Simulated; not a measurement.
# Br6Pt8, RPBE: a self-consistent calculation at fixed positions

Program: an electronic-structure code (development build), plane waves with its own PAW datasets. The cell is a known structure type with other elements put in, at an estimated volume. It was generated, and needn't be a real material.

## Input

Lengths are in Å, energies in eV and positions fractional. Keys for the starting density, mixing and convergence are left out.

```yaml
crystal:
  lattice:
    - [-4.147821, 4.147821, 4.147821]
    - [4.147821, -4.147821, 4.147821]
    - [4.147821, 4.147821, -4.147821]
  atoms:
    - { symbol: Br, position: [0.25, 0.625, 0.375] }
    - { symbol: Br, position: [0.375, 0.25, 0.625] }
    - { symbol: Br, position: [0.75, 0.875, 0.125] }
    - { symbol: Br, position: [0.125, 0.75, 0.875] }
    - { symbol: Br, position: [0.625, 0.375, 0.25] }
    - { symbol: Br, position: [0.875, 0.125, 0.75] }
    - { symbol: Pt, position: [0.166, 0.166, 0.166] }
    - { symbol: Pt, position: [0.834, 0.5, 0.0] }
    - { symbol: Pt, position: [0.5, 0.0, 0.334] }
    - { symbol: Pt, position: [0.0, 0.834, 0.5] }
    - { symbol: Pt, position: [0.334, 0.5, 0.0] }
    - { symbol: Pt, position: [0.666, 0.666, 0.666] }
    - { symbol: Pt, position: [0.0, 0.334, 0.5] }
    - { symbol: Pt, position: [0.5, 0.0, 0.834] }
kpoints:
  mp_grid: { grid: [3, 3, 3], shift: [0.0, 0.0, 0.0] }
magnetization:
  spin_polarized: false
scf:
  occupations: { method: cold, width: 0.0147 }
  lower_state_search: "off"
hamiltonian:
  pseudopotentials: { kind: paw }
  xc: rpbe
basis:
  ecutwfc: 420
```

## Result

- Free energy: -117018.4748 eV per cell, -8358.4625 eV per atom (its zero depends on the PAW datasets)
- Energy extrapolated to zero smearing: -117018.4742 eV per cell
- Valence electrons: 186
- k-points at the start of the run: 4
- Spin: not polarised

Electrons near each atom are the smooth valence density's integral over a sphere (radii in Å: Br 1.40, Pt 1.40). The spheres may overlap, only waves up to 11 Å⁻¹ are summed, and the values aren't ionic charges.

| Atom | Electrons |
|---|---|
| Br 1 | 6.00 |
| Br 2 | 6.00 |
| Br 3 | 6.00 |
| Br 4 | 6.00 |
| Br 5 | 6.00 |
| Br 6 | 6.00 |
| Pt 7 | 16.71 |
| Pt 8 | 16.71 |
| Pt 9 | 16.71 |
| Pt 10 | 16.71 |
| Pt 11 | 16.71 |
| Pt 12 | 16.71 |
| Pt 13 | 16.71 |
| Pt 14 | 16.71 |

Long-wave Fourier components of the smooth valence density, as its integral over the cell times exp(-iG·r), in electrons:

| h k l | d, Å | Re | Im |
|---|---|---|---|
| 0 1 1 | 3.387 | -29.2 | -11.5 |
| 0 1 -2 | 3.387 | -29.2 | -11.5 |
| 0 2 -1 | 3.387 | 29.2 | -11.5 |
| 1 0 1 | 3.387 | -29.2 | -11.5 |
| 1 0 -2 | 3.387 | 29.2 | 11.5 |
| 1 1 0 | 3.387 | -29.2 | -11.5 |
| 1 1 -2 | 3.387 | 29.2 | 11.5 |
| 1 -2 0 | 3.387 | -29.2 | -11.5 |
| 1 -2 1 | 3.387 | 29.2 | 11.5 |
| 2 0 -1 | 3.387 | -29.2 | 11.5 |
| 2 -1 0 | 3.387 | 29.2 | -11.5 |
| 2 -1 -1 | 3.387 | 29.2 | -11.5 |
| 0 0 2 | 2.933 | 16.3 | 0.00 |
| 0 2 0 | 2.933 | 16.3 | 0.00 |

This state isn't known to be the ground state.
